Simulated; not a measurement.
# Sb2Tm6, PBE: a self-consistent calculation at fixed positions

Program: an electronic-structure code (development build), plane waves with its own PAW datasets. The cell is a crystal's, with a point defect. It was generated, and needn't be a real material.

## Input

Lengths are in Å, energies in eV and positions fractional. Keys for the starting density, mixing and convergence are left out.

```yaml
crystal:
  lattice:
    - [8.401646, -0.374001, 0.081324]
    - [-4.524718, 7.169411, -0.200402]
    - [0.041836, -0.09489, 4.164699]
  atoms:
    - { symbol: Sb, position: [0.3467, 0.662414, 0.964553] }
    - { symbol: Sb, position: [0.669387, 0.348101, 0.041112] }
    - { symbol: Tm, position: [0.247364, 0.995881, 0.966009] }
    - { symbol: Tm, position: [0.777319, 0.772758, 0.996761] }
    - { symbol: Tm, position: [0.013948, 0.268238, 0.013433] }
    - { symbol: Tm, position: [0.582018, 0.009326, 0.544993] }
    - { symbol: Tm, position: [0.395882, 0.391059, 0.52229] }
    - { symbol: Tm, position: [0.016324, 0.610086, 0.490487] }
kpoints:
  mp_grid: { grid: [3, 3, 4], shift: [0.5, 0.5, 0.5] }
magnetization:
  spin_polarized: false
scf:
  occupations: { method: fermi_dirac }
  lower_state_search: "off"
hamiltonian:
  pseudopotentials: { kind: paw }
  xc: pbe
basis:
  ecutwfc: 420
```

## Result

- Free energy: -90440.9980 eV per cell, -11305.1248 eV per atom (its zero depends on the PAW datasets)
- Energy extrapolated to zero smearing: -90439.9399 eV per cell
- Valence electrons: 168
- k-points at the start of the run: 18
- Spin: not polarised

Electrons near each atom are the smooth valence density's integral over a sphere (radii in Å: Sb 1.40, Tm 1.40). The spheres may overlap, only waves up to 11 Å⁻¹ are summed, and the values aren't ionic charges.

| Atom | Electrons |
|---|---|
| Sb 1 | 13.28 |
| Sb 2 | 13.26 |
| Tm 3 | 20.93 |
| Tm 4 | 20.87 |
| Tm 5 | 20.90 |
| Tm 6 | 20.88 |
| Tm 7 | 20.85 |
| Tm 8 | 20.90 |

Long-wave Fourier components of the smooth valence density, as its integral over the cell times exp(-iG·r), in electrons:

| h k l | d, Å | Re | Im |
|---|---|---|---|
| 1 -1 0 | 7.479 | -6.39 | -3.53 |
| 0 1 0 | 6.956 | -4.64 | -0.17 |
| 1 0 0 | 6.905 | -3.31 | -6.06 |
| 1 -2 0 | 4.221 | -20.3 | -2.11 |
| 2 -1 0 | 4.187 | -12.2 | 0.18 |
| 0 0 1 | 4.161 | 22.0 | 8.96 |
| 1 1 0 | 3.910 | -21.9 | 8.25 |
| 2 -2 0 | 3.739 | 3.76 | 0.13 |
| 1 -1 1 | 3.697 | 18.7 | 2.40 |
| 0 1 -1 | 3.643 | 19.9 | -6.36 |
| 1 -1 -1 | 3.578 | 22.4 | 3.34 |
| 1 0 -1 | 3.577 | 14.3 | 11.6 |
| 1 0 1 | 3.551 | 26.9 | -5.42 |
| 0 1 1 | 3.503 | 12.7 | 9.49 |

This state isn't known to be the ground state.
